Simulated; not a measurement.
# P3Cu2Y2, PBE: a self-consistent calculation at fixed positions

Program: an electronic-structure code (development build), plane waves with its own PAW datasets. The cell is a crystal's, with a point defect. It was generated, and needn't be a real material.

## Input

Lengths are in Å, energies in eV and positions fractional. Keys for the starting density, mixing and convergence are left out.

```yaml
crystal:
  lattice:
    - [2.601025, 2.686838, -0.009493]
    - [2.67667, -2.761675, 0.007146]
    - [0.004301, 0.030165, -10.035335]
  atoms:
    - { symbol: P, position: [0.235219, 0.290807, 0.016604] }
    - { symbol: P, position: [0.740554, 0.750273, 0.989463] }
    - { symbol: Cu, position: [0.234014, 0.264154, 0.473264] }
    - { symbol: Cu, position: [0.789395, 0.780359, 0.492774] }
    - { symbol: "Y", position: [0.266822, 0.741906, 0.763324] }
    - { symbol: "Y", position: [0.765966, 0.238109, 0.238191] }
    - { symbol: P, position: [0.731577, 0.238538, 0.667936] }
kpoints:
  mp_grid: { grid: [5, 5, 2], shift: [0.5, 0.5, 0.5] }
magnetization:
  spin_polarized: false
scf:
  occupations: { method: fermi_dirac, width: 0.1305 }
  lower_state_search: "off"
hamiltonian:
  pseudopotentials: { kind: paw }
  xc: pbe
basis:
  ecutwfc: 420
```

## Result

- Free energy: -23218.3666 eV per cell, -3316.9095 eV per atom (its zero depends on the PAW datasets)
- Energy extrapolated to zero smearing: -23218.2861 eV per cell
- Valence electrons: 75
- k-points at the start of the run: 25
- Spin: not polarised

Electrons near each atom are the smooth valence density's integral over a sphere (radii in Å: P 1.39, Cu 1.40, Y 1.40). The spheres may overlap, only waves up to 11 Å⁻¹ are summed, and the values aren't ionic charges.

| Atom | Electrons |
|---|---|
| P 1 | 4.38 |
| P 2 | 4.35 |
| Cu 3 | 18.37 |
| Cu 4 | 18.39 |
| Y 5 | 8.88 |
| Y 6 | 8.78 |
| P 7 | 4.58 |

Long-wave Fourier components of the smooth valence density, as its integral over the cell times exp(-iG·r), in electrons:

| h k l | d, Å | Re | Im |
|---|---|---|---|
| 0 0 1 | 10.035 | -28.2 | -0.08 |
| 0 0 2 | 5.018 | 22.4 | 4.11 |
| 0 1 0 | 3.844 | 1.31 | -2.85 |
| 1 0 0 | 3.738 | 5.23 | 2.16 |
| 0 1 -1 | 3.594 | 10.3 | 1.81 |
| 0 1 1 | 3.585 | -14.9 | 0.88 |
| 1 0 1 | 3.508 | 2.59 | -2.98 |
| 1 0 -1 | 3.497 | -12.8 | 1.03 |
| 0 0 3 | 3.345 | -24.7 | -10.0 |
| 0 1 -2 | 3.057 | 1.37 | 1.93 |
| 0 1 2 | 3.046 | 0.54 | 1.31 |
| 1 0 2 | 3.005 | 11.3 | 0.29 |
| 1 0 -2 | 2.990 | -0.97 | -1.29 |
| 1 -1 0 | 2.723 | 19.6 | 3.91 |

This state isn't known to be the ground state.
